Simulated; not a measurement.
# CdNa4As2, r2SCAN: a self-consistent calculation at fixed positions

Program: an electronic-structure code (development build), plane waves with its own PAW datasets. The cell is a known structure type with other elements put in, then strained and with its atoms displaced. It was generated, and needn't be a real material.

## Input

Lengths are in Å, energies in eV and positions fractional. Keys for the starting density, mixing and convergence are left out.

```yaml
crystal:
  lattice:
    - [2.859829, 4.886174, 0.022023]
    - [-2.836096, 4.872472, 0.021492]
    - [-2.843166, 1.659364, 9.518776]
  atoms:
    - { symbol: Cd, position: [0.023878, 0.991689, 0.988234] }
    - { symbol: Na, position: [0.392237, 0.183565, 0.178932] }
    - { symbol: Na, position: [0.619289, 0.801491, 0.82256] }
    - { symbol: As, position: [0.096827, 0.808017, 0.274431] }
    - { symbol: As, position: [0.932017, 0.156167, 0.733784] }
    - { symbol: Na, position: [0.190308, 0.581928, 0.618415] }
    - { symbol: Na, position: [0.787558, 0.424718, 0.383558] }
kpoints:
  mp_grid: { grid: [4, 4, 2], shift: [0.0, 0.0, 0.0] }
magnetization:
  spin_polarized: false
scf:
  occupations: { method: fermi_dirac }
  lower_state_search: "off"
hamiltonian:
  pseudopotentials: { kind: paw }
  xc: r2scan
basis:
  ecutwfc: 500
```

## Result

- Free energy: -23954.1827 eV per cell, -3422.0261 eV per atom (its zero depends on the PAW datasets)
- Energy extrapolated to zero smearing: -23954.1744 eV per cell
- Valence electrons: 86
- k-points at the start of the run: 20
- Spin: not polarised

Electrons near each atom are the smooth valence density's integral over a sphere (radii in Å: Cd 1.40, Na 1.40, As 1.40). The spheres may overlap, only waves up to 11 Å⁻¹ are summed, and the values aren't ionic charges.

| Atom | Electrons |
|---|---|
| Cd 1 | 18.76 |
| Na 2 | 8.14 |
| Na 3 | 8.14 |
| As 4 | 13.85 |
| As 5 | 13.98 |
| Na 6 | 8.13 |
| Na 7 | 8.13 |

Long-wave Fourier components of the smooth valence density, as its integral over the cell times exp(-iG·r), in electrons:

| h k l | d, Å | Re | Im |
|---|---|---|---|
| 0 0 1 | 9.511 | 10.1 | 1.50 |
| 1 0 0 | 4.861 | 32.0 | -3.82 |
| 0 1 1 | 4.841 | 32.4 | 3.39 |
| 1 1 0 | 4.803 | 27.6 | -1.19 |
| 0 0 2 | 4.756 | -16.5 | 3.84 |
| 1 0 -1 | 4.653 | 16.7 | -5.44 |
| 0 1 0 | 4.636 | 20.3 | 2.70 |
| 1 1 1 | 4.629 | 16.0 | -0.94 |
| 1 0 1 | 4.064 | -5.83 | 1.44 |
| 0 1 2 | 4.052 | -8.76 | 1.46 |
| 1 1 -1 | 4.011 | -4.00 | -3.19 |
| 1 1 2 | 3.724 | 20.7 | 1.95 |
| 1 0 -2 | 3.722 | 20.4 | -2.82 |
| 0 1 -1 | 3.714 | 22.0 | -2.78 |

This state isn't known to be the ground state.
